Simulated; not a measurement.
# Li2Tb2F12, r2SCAN +U: a self-consistent calculation at fixed positions

Program: an electronic-structure code (development build), plane waves with its own PAW datasets. The cell is a known structure type with other elements put in, at an estimated volume. It was generated, and needn't be a real material.

## Input

Lengths are in Å, energies in eV and positions fractional. Keys for the starting density, mixing and convergence are left out.

```yaml
crystal:
  lattice:
    - [4.98216329, 0.0, 0.0]
    - [0.0, 4.98216329, 0.0]
    - [0.0, 0.0, 7.28992178]
  atoms:
    - { symbol: Li, position: [0.0, 0.0, 0.5] }
    - { symbol: Li, position: [0.0, 0.0, 0.0] }
    - { symbol: Tb, position: [0.5, 0.5, 0.75] }
    - { symbol: Tb, position: [0.5, 0.5, 0.25] }
    - { symbol: F, position: [0.2103, 0.255, 0.3184] }
    - { symbol: F, position: [0.745, 0.2103, 0.8184] }
    - { symbol: F, position: [0.7897, 0.745, 0.3184] }
    - { symbol: F, position: [0.255, 0.7897, 0.8184] }
    - { symbol: F, position: [0.7897, 0.745, 0.6816] }
    - { symbol: F, position: [0.255, 0.7897, 0.1816] }
    - { symbol: F, position: [0.2103, 0.255, 0.6816] }
    - { symbol: F, position: [0.745, 0.2103, 0.1816] }
    - { symbol: F, position: [0.344, 0.6769, 0.5] }
    - { symbol: F, position: [0.3231, 0.344, 0.0] }
    - { symbol: F, position: [0.656, 0.3231, 0.5] }
    - { symbol: F, position: [0.6769, 0.656, 0.0] }
kpoints:
  mp_grid: { grid: [4, 4, 3], shift: [0.0, 0.0, 0.0] }
magnetization:
  spin_polarized: false
scf:
  occupations: { method: cold, width: 0.0842 }
hamiltonian:
  pseudopotentials: { kind: paw }
  xc: r2scan
  hubbard:
    projectors: all-electron-ortho-atomic
    sites: [{ species: Tb, l: f, u_eff: 7.26 }]
basis:
  ecutwfc: 500
```

## Result

- Free energy: -30031.2190 eV per cell, -1876.9512 eV per atom (its zero depends on the PAW datasets)
- Energy extrapolated to zero smearing: -30031.2257 eV per cell
- Valence electrons: 128
- k-points at the start of the run: 26 (the crystal's symmetry wasn't imposed)
- Spin: not polarised

Electrons near each atom are the smooth valence density's integral over a sphere (radii in Å: Li 1.40, Tb 1.40, F 0.96). The spheres may overlap, only waves up to 11 Å⁻¹ are summed, and the values aren't ionic charges.

| Atom | Electrons |
|---|---|
| Li 1 | 2.73 |
| Li 2 | 2.73 |
| Tb 3 | 17.79 |
| Tb 4 | 17.79 |
| F 5 | 6.70 |
| F 6 | 6.70 |
| F 7 | 6.70 |
| F 8 | 6.70 |
| F 9 | 6.70 |
| F 10 | 6.70 |
| F 11 | 6.70 |
| F 12 | 6.70 |
| F 13 | 6.72 |
| F 14 | 6.72 |
| F 15 | 6.72 |
| F 16 | 6.72 |

Eigenvalues of the Hubbard occupation matrices (for one spin):

- Tb 3 4f: 0.01 0.02 0.03 0.91 0.99 0.99 1.00
- Tb 4 4f: 0.01 0.02 0.03 0.91 0.99 0.99 1.00

Long-wave Fourier components of the smooth valence density, as its integral over the cell times exp(-iG·r), in electrons:

| h k l | d, Å | Re | Im |
|---|---|---|---|
| 0 1 0 | 4.982 | -33.1 | 0.00 |
| 1 0 0 | 4.982 | -33.1 | 0.00 |
| 0 1 1 | 4.113 | 1.47 | 0.00 |
| 0 1 -1 | 4.113 | 1.47 | 0.00 |
| 1 0 1 | 4.113 | -1.47 | 0.00 |
| 1 0 -1 | 4.113 | -1.47 | 0.00 |
| 0 0 2 | 3.645 | -29.3 | 0.00 |
| 1 1 0 | 3.523 | 34.8 | 0.00 |
| 1 -1 0 | 3.523 | 34.8 | 0.00 |
| 1 1 1 | 3.172 | 1.41 | 0.00 |
| 1 1 -1 | 3.172 | 1.41 | 0.00 |
| 1 -1 1 | 3.172 | -1.40 | 0.00 |
| 1 -1 -1 | 3.172 | -1.40 | 0.00 |
| 0 1 2 | 2.942 | 12.4 | 0.00 |

This state isn't known to be the ground state.
